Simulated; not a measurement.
# Sn2Te4, a composed functional: a self-consistent calculation at fixed positions

Program: an electronic-structure code (development build), plane waves with its own PAW datasets. The cell is disordered. It was generated, and needn't be a real material.

## Input

Lengths are in Å, energies in eV and positions fractional. Keys for the starting density, mixing and convergence are left out.

```yaml
crystal:
  lattice:
    - [6.155464, -0.017352, 0.2142]
    - [-0.713163, 6.500129, -0.771858]
    - [1.192478, 0.35429, 6.863303]
  atoms:
    - { symbol: Sn, position: [0.857524, 0.670798, 0.5884] }
    - { symbol: Sn, position: [0.316248, 0.370299, 0.640342] }
    - { symbol: Te, position: [0.574772, 0.605931, 0.176344] }
    - { symbol: Te, position: [0.92494, 0.155363, 0.333375] }
    - { symbol: Te, position: [0.750086, 0.163438, 0.862473] }
    - { symbol: Te, position: [0.220281, 0.848968, 0.929337] }
kpoints:
  mp_grid: { grid: [3, 3, 3], shift: [0.0, 0.0, 0.5] }
magnetization:
  spin_polarized: false
scf:
  occupations: { method: fermi_dirac }
  lower_state_search: "off"
hamiltonian:
  pseudopotentials: { kind: paw }
  xc: { exchange: rpbe, correlation: pbe }
basis:
  ecutwfc: 420
```

## Result

- Free energy: -40018.2652 eV per cell, -6669.7109 eV per atom (its zero depends on the PAW datasets)
- Energy extrapolated to zero smearing: -40018.1489 eV per cell
- Valence electrons: 92
- k-points at the start of the run: 14
- Spin: not polarised

Electrons near each atom are the smooth valence density's integral over a sphere (radii in Å: Sn 1.40, Te 1.40). The spheres may overlap, only waves up to 11 Å⁻¹ are summed, and the values aren't ionic charges.

| Atom | Electrons |
|---|---|
| Sn 1 | 11.85 |
| Sn 2 | 11.85 |
| Te 3 | 13.84 |
| Te 4 | 13.84 |
| Te 5 | 13.82 |
| Te 6 | 13.83 |

Long-wave Fourier components of the smooth valence density, as its integral over the cell times exp(-iG·r), in electrons:

| h k l | d, Å | Re | Im |
|---|---|---|---|
| 0 0 1 | 6.814 | 3.11 | 7.66 |
| 0 1 0 | 6.528 | -1.79 | -1.73 |
| 1 0 0 | 5.998 | 5.13 | 11.1 |
| 1 0 1 | 5.020 | -2.51 | -2.70 |
| 0 1 -1 | 4.867 | 9.24 | 5.50 |
| 1 -1 0 | 4.656 | 8.68 | 5.99 |
| 0 1 1 | 4.575 | 14.4 | 10.2 |
| 1 -1 1 | 4.255 | -5.34 | -16.5 |
| 1 1 0 | 4.211 | 22.3 | -4.23 |
| 1 0 -1 | 4.117 | -19.0 | -5.39 |
| 1 1 1 | 3.752 | -0.89 | -18.0 |
| 1 -1 -1 | 3.533 | -29.2 | 9.50 |
| 1 1 -1 | 3.434 | 43.4 | -0.42 |
| 0 0 2 | 3.407 | -4.35 | 2.27 |

This state isn't known to be the ground state.
